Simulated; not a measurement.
# Sb2Pd2Se, HSE06: a self-consistent calculation at fixed positions

Program: an electronic-structure code (development build), plane waves with its own PAW datasets. The cell is a known structure type with other elements put in, at an estimated volume. It was generated, and needn't be a real material.

## Input

Lengths are in Å, energies in eV and positions fractional. Keys for the starting density, mixing and convergence are left out.

```yaml
crystal:
  lattice:
    - [1.9190266, 3.32384701, 0.0]
    - [-1.9190266, 3.32384701, 0.0]
    - [0.0, -2.21589835, 9.14515984]
  atoms:
    - { symbol: Sb, position: [0.3942, 0.3942, 0.1826] }
    - { symbol: Sb, position: [0.6058, 0.6058, 0.8174] }
    - { symbol: Pd, position: [0.7854, 0.7854, 0.3562] }
    - { symbol: Pd, position: [0.2146, 0.2146, 0.6438] }
    - { symbol: Se, position: [0.0, 0.0, 0.0] }
kpoints:
  mp_grid: { grid: [2, 2, 1], shift: [0, 0, 0] }
magnetization:
  spin_polarized: false
scf:
  occupations: { method: fermi_dirac, width: 0.0118 }
hamiltonian:
  pseudopotentials: { kind: paw }
  xc: hse06
basis:
  ecutwfc: 420
```

## Result

The hybrid ran on the mesh above. Its free energy and density were then corrected to a 6×6×2 mesh, by adding the change that a PBE run showed between the two meshes.

- Free energy: -32398.5200 eV per cell, -6479.7040 eV per atom (its zero depends on the PAW datasets)
- Valence electrons: 82
- k-points at the start of the run: 3
- Spin: not polarised

Electrons near each atom are the smooth valence density's integral over a sphere (radii in Å: Sb 1.40, Pd 1.40, Se 1.40). The spheres may overlap, only waves up to 11 Å⁻¹ are summed, and the values aren't ionic charges.

| Atom | Electrons |
|---|---|
| Sb 1 | 13.05 |
| Sb 2 | 13.05 |
| Pd 3 | 17.19 |
| Pd 4 | 17.19 |
| Se 5 | 15.14 |

Long-wave Fourier components of the smooth valence density, as its integral over the cell times exp(-iG·r), in electrons:

| h k l | d, Å | Re | Im |
|---|---|---|---|
| 0 0 1 | 9.145 | 5.47 | 0.00 |
| 0 0 2 | 4.573 | -9.07 | 0.00 |
| 0 1 0 | 3.300 | 2.03 | 0.00 |
| 1 1 -1 | 3.300 | 2.03 | 0.00 |
| 1 0 0 | 3.300 | 2.03 | 0.00 |
| 0 1 -1 | 3.230 | -6.48 | 0.00 |
| 1 1 0 | 3.230 | -6.50 | 0.00 |
| 1 0 -1 | 3.230 | -6.48 | 0.00 |
| 0 0 3 | 3.048 | 15.6 | 0.00 |
| 0 1 1 | 2.991 | 10.0 | 0.00 |
| 1 1 -2 | 2.991 | 10.0 | 0.00 |
| 1 0 1 | 2.991 | 10.0 | 0.00 |
| 0 1 -2 | 2.843 | 47.0 | 0.00 |
| 1 1 1 | 2.843 | 47.0 | 0.00 |

This state isn't known to be the ground state.
